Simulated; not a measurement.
# Cu2Br2, a composed functional: a self-consistent calculation at fixed positions

Program: an electronic-structure code (development build), plane waves with its own PAW datasets. The cell is strained, with displaced atoms. It was generated, and needn't be a real material.

## Input

Lengths are in Å, energies in eV and positions fractional. Keys for the starting density, mixing and convergence are left out.

```yaml
crystal:
  lattice:
    - [-2.914199, 0.006294, 2.96594]
    - [2.922641, -0.024778, 2.974383]
    - [-0.031072, 5.894539, -0.018484]
  atoms:
    - { symbol: Cu, position: [0.955716, 0.000651, 0.989533] }
    - { symbol: Cu, position: [0.523429, 0.518075, 0.51734] }
    - { symbol: Br, position: [0.971836, 0.536175, 0.250119] }
    - { symbol: Br, position: [0.530397, 0.031987, 0.733609] }
kpoints:
  mp_grid: { grid: [4, 4, 3], shift: [0.5, 0.5, 0.0] }
magnetization:
  spin_polarized: false
scf:
  occupations: { method: fermi_dirac }
  lower_state_search: "off"
hamiltonian:
  pseudopotentials: { kind: paw }
  xc: { exchange: { pbe: 0.11, rpw86: 0.89 }, correlation: vwn5 }
basis:
  ecutwfc: 420
```

## Result

- Free energy: -19075.0798 eV per cell, -4768.7699 eV per atom (its zero depends on the PAW datasets)
- Energy extrapolated to zero smearing: -19075.0797 eV per cell
- Valence electrons: 52
- k-points at the start of the run: 24
- Spin: not polarised

Electrons near each atom are the smooth valence density's integral over a sphere (radii in Å: Cu 1.40, Br 1.40). The spheres may overlap, only waves up to 11 Å⁻¹ are summed, and the values aren't ionic charges.

| Atom | Electrons |
|---|---|
| Cu 1 | 18.35 |
| Cu 2 | 18.41 |
| Br 3 | 6.16 |
| Br 4 | 6.21 |

Long-wave Fourier components of the smooth valence density, as the integral over the cell of the density times exp(-iG·r), in electrons:

| h k l | d, Å | Re | Im |
|---|---|---|---|
| 0 0 1 | 5.894 | -0.51 | 3.00 |
| 0 1 0 | 4.169 | 0.11 | 1.91 |
| 1 0 0 | 4.157 | -0.43 | 8.53 |
| 0 1 -1 | 3.423 | 28.9 | -7.97 |
| 1 0 1 | 3.402 | 29.6 | -5.64 |
| 1 0 -1 | 3.392 | 30.7 | 9.41 |
| 0 1 1 | 3.385 | 31.4 | 4.41 |
| 1 1 0 | 2.970 | 22.7 | 1.43 |
| 0 0 2 | 2.947 | 23.1 | -1.80 |
| 1 -1 0 | 2.918 | 23.1 | 2.44 |
| 1 1 -1 | 2.659 | 0.79 | 4.69 |
| 1 1 1 | 2.646 | -0.38 | 9.68 |
| 1 -1 1 | 2.626 | -1.28 | 6.49 |
| 1 -1 -1 | 2.604 | 0.73 | 2.07 |

This state isn't known to be the ground state.
